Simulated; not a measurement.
# Ag4Ga4O8, a composed functional: a self-consistent calculation at fixed positions

Program: an electronic-structure code (development build), plane waves with its own PAW datasets. The cell matches entry 1562113 of the Crystallography Open Database, at 1.043 times its volume per atom.

## Input

Lengths are in Å, energies in eV and positions fractional. Keys for the starting density, mixing and convergence are left out.

```yaml
crystal:
  lattice:
    - [5.639631, 0.0, 0.0]
    - [0.0, 7.247576, 0.0]
    - [0.0, 0.0, 5.545329]
  atoms:
    - { symbol: Ag, position: [0.4498, 0.1246, 0.4947] }
    - { symbol: Ag, position: [0.5502, 0.8754, 0.9947] }
    - { symbol: Ag, position: [0.0502, 0.6246, 0.9947] }
    - { symbol: Ag, position: [0.9498, 0.3754, 0.4947] }
    - { symbol: Ga, position: [0.0615, 0.1242, 0.996] }
    - { symbol: Ga, position: [0.9385, 0.8758, 0.496] }
    - { symbol: Ga, position: [0.4385, 0.6242, 0.496] }
    - { symbol: Ga, position: [0.5615, 0.3758, 0.996] }
    - { symbol: O, position: [0.3782, 0.1733, 0.9261] }
    - { symbol: O, position: [0.6218, 0.8267, 0.4261] }
    - { symbol: O, position: [0.1218, 0.6733, 0.4261] }
    - { symbol: O, position: [0.8782, 0.3267, 0.9261] }
    - { symbol: O, position: [0.0423, 0.0833, 0.3317] }
    - { symbol: O, position: [0.9577, 0.9167, 0.8317] }
    - { symbol: O, position: [0.4577, 0.5833, 0.8317] }
    - { symbol: O, position: [0.5423, 0.4167, 0.3317] }
kpoints:
  mp_grid: { grid: [3, 3, 3], shift: [0.5, 0.5, 0.5] }
magnetization:
  spin_polarized: false
scf:
  occupations: { method: fermi_dirac, width: 0.0671 }
  lower_state_search: "off"
hamiltonian:
  pseudopotentials: { kind: paw }
  xc: { exchange: r2scan, correlation: pbe }
basis:
  ecutwfc: 500
```

## Result

- Free energy: -50122.7560 eV per cell, -3132.6723 eV per atom (its zero depends on the PAW datasets)
- Energy extrapolated to zero smearing: -50122.7560 eV per cell
- Valence electrons: 176
- k-points at the start of the run: 8
- Spin: not polarised

Electrons near each atom are the smooth valence density's integral over a sphere (radii in Å: Ag 1.40, Ga 1.40, O 0.95). The spheres may overlap, only waves up to 11 Å⁻¹ are summed, and the values aren't ionic charges.

| Atom | Electrons |
|---|---|
| Ag 1 | 17.89 |
| Ag 2 | 17.89 |
| Ag 3 | 17.89 |
| Ag 4 | 17.89 |
| Ga 5 | 13.15 |
| Ga 6 | 13.15 |
| Ga 7 | 13.15 |
| Ga 8 | 13.15 |
| O 9 | 5.75 |
| O 10 | 5.75 |
| O 11 | 5.75 |
| O 12 | 5.75 |
| O 13 | 5.74 |
| O 14 | 5.74 |
| O 15 | 5.74 |
| O 16 | 5.74 |

Long-wave Fourier components of the smooth valence density, as its integral over the cell times exp(-iG·r), in electrons:

| h k l | d, Å | Re | Im |
|---|---|---|---|
| 1 1 0 | 4.451 | -3.39 | 0.00 |
| 1 -1 0 | 4.451 | -3.39 | 0.00 |
| 0 1 1 | 4.404 | -1.55 | 2.42 |
| 0 1 -1 | 4.404 | 1.55 | 2.42 |
| 0 2 0 | 3.624 | -0.71 | 0.00 |
| 1 1 1 | 3.471 | -1.27 | -1.50 |
| 1 1 -1 | 3.471 | 1.27 | -1.50 |
| 1 -1 1 | 3.471 | -1.27 | -1.50 |
| 1 -1 -1 | 3.471 | 1.27 | -1.50 |
| 1 2 0 | 3.049 | -44.2 | 0.00 |
| 1 -2 0 | 3.049 | 44.2 | 0.00 |
| 2 0 0 | 2.820 | 79.8 | 0.00 |
| 0 0 2 | 2.773 | 83.5 | 33.5 |
| 1 2 1 | 2.671 | -14.3 | -59.8 |

This state isn't known to be the ground state.
